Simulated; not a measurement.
# LaNS4K2Nb2, PBE: a self-consistent calculation at fixed positions

Program: an electronic-structure code (development build), plane waves with its own PAW datasets. The cell is a stack of two films. It was generated, and needn't be a real material.

## Input

Lengths are in Å, energies in eV and positions fractional. Keys for the starting density, mixing and convergence are left out.

```yaml
crystal:
  lattice:
    - [3.649432, 0.003832, 0.000367]
    - [1.828032, 3.131891, -0.023509]
    - [0.001903, -0.141968, 19.006062]
  atoms:
    - { symbol: La, position: [0.603927, 0.478411, 0.046873] }
    - { symbol: "N", position: [0.230228, 0.110495, 0.139071] }
    - { symbol: S, position: [0.921827, 0.048706, 0.388279] }
    - { symbol: S, position: [0.255653, 0.400459, 0.784928] }
    - { symbol: S, position: [0.895303, 0.03285, 0.547327] }
    - { symbol: S, position: [0.286163, 0.337968, 0.939768] }
    - { symbol: K, position: [0.574306, 0.708481, 0.274938] }
    - { symbol: K, position: [0.609009, 0.706557, 0.671242] }
    - { symbol: Nb, position: [0.594405, 0.707237, 0.473218], spin: 1.0 }
    - { symbol: Nb, position: [0.583608, 0.671433, 0.860329], spin: 1.0 }
kpoints:
  mp_grid: { grid: [6, 6, 1], shift: [0.5, 0.0, 0.0] }
magnetization:
  spin_polarized: true
scf:
  occupations: { method: fermi_dirac, width: 0.0206 }
hamiltonian:
  pseudopotentials: { kind: paw }
  xc: pbe
basis:
  ecutwfc: 420
```

## Result

- Free energy: -22430.0456 eV per cell, -2243.0046 eV per atom (its zero depends on the PAW datasets)
- Energy extrapolated to zero smearing: -22430.0430 eV per cell
- Valence electrons: 84
- k-points at the start of the run: 18
- Spin: collinear
- Total spin moment of the cell: about -0.2 μB

Electrons near each atom are the smooth valence density's integral over a sphere (radii in Å: La 1.40, N 1.02, S 1.32, K 1.40, Nb 1.40). The spheres may overlap, only waves up to 11 Å⁻¹ are summed, and the values aren't ionic charges. The spin moments are the program's own, from other spheres that don't overlap.

| Atom | Electrons | Spin moment, μB |
|---|---|---|
| La 1 | 8.35 | 0.03 |
| N 2 | 4.43 | -0.38 |
| S 3 | 5.38 | 0.00 |
| S 4 | 5.51 | 0.00 |
| S 5 | 5.49 | 0.00 |
| S 6 | 5.61 | 0.00 |
| K 7 | 7.88 | 0.00 |
| K 8 | 7.92 | 0.00 |
| Nb 9 | 11.22 | 0.00 |
| Nb 10 | 11.34 | 0.05 |

Long-wave Fourier components of the smooth valence density, as its integral over the cell times exp(-iG·r), in electrons:

| h k l | d, Å | Re | Im |
|---|---|---|---|
| 0 0 1 | 19.004 | 0.06 | 5.62 |
| 0 0 2 | 9.502 | 8.48 | 9.64 |
| 0 0 3 | 6.335 | -8.61 | -2.69 |
| 0 0 4 | 4.751 | 0.23 | -1.79 |
| 0 0 5 | 3.801 | -11.7 | -14.6 |
| 0 0 6 | 3.167 | 6.04 | 1.69 |
| 1 1 0 | 3.156 | -2.02 | -22.9 |
| 1 0 0 | 3.150 | -19.9 | 9.85 |
| 0 1 0 | 3.130 | -7.88 | 14.8 |
| 1 1 -1 | 3.117 | 1.38 | 5.44 |
| 1 0 1 | 3.111 | -3.57 | -12.5 |
| 1 1 1 | 3.109 | -3.67 | -1.53 |
| 1 0 -1 | 3.103 | -2.67 | -5.82 |
| 0 1 -1 | 3.096 | -5.38 | -2.54 |

This state isn't known to be the ground state.
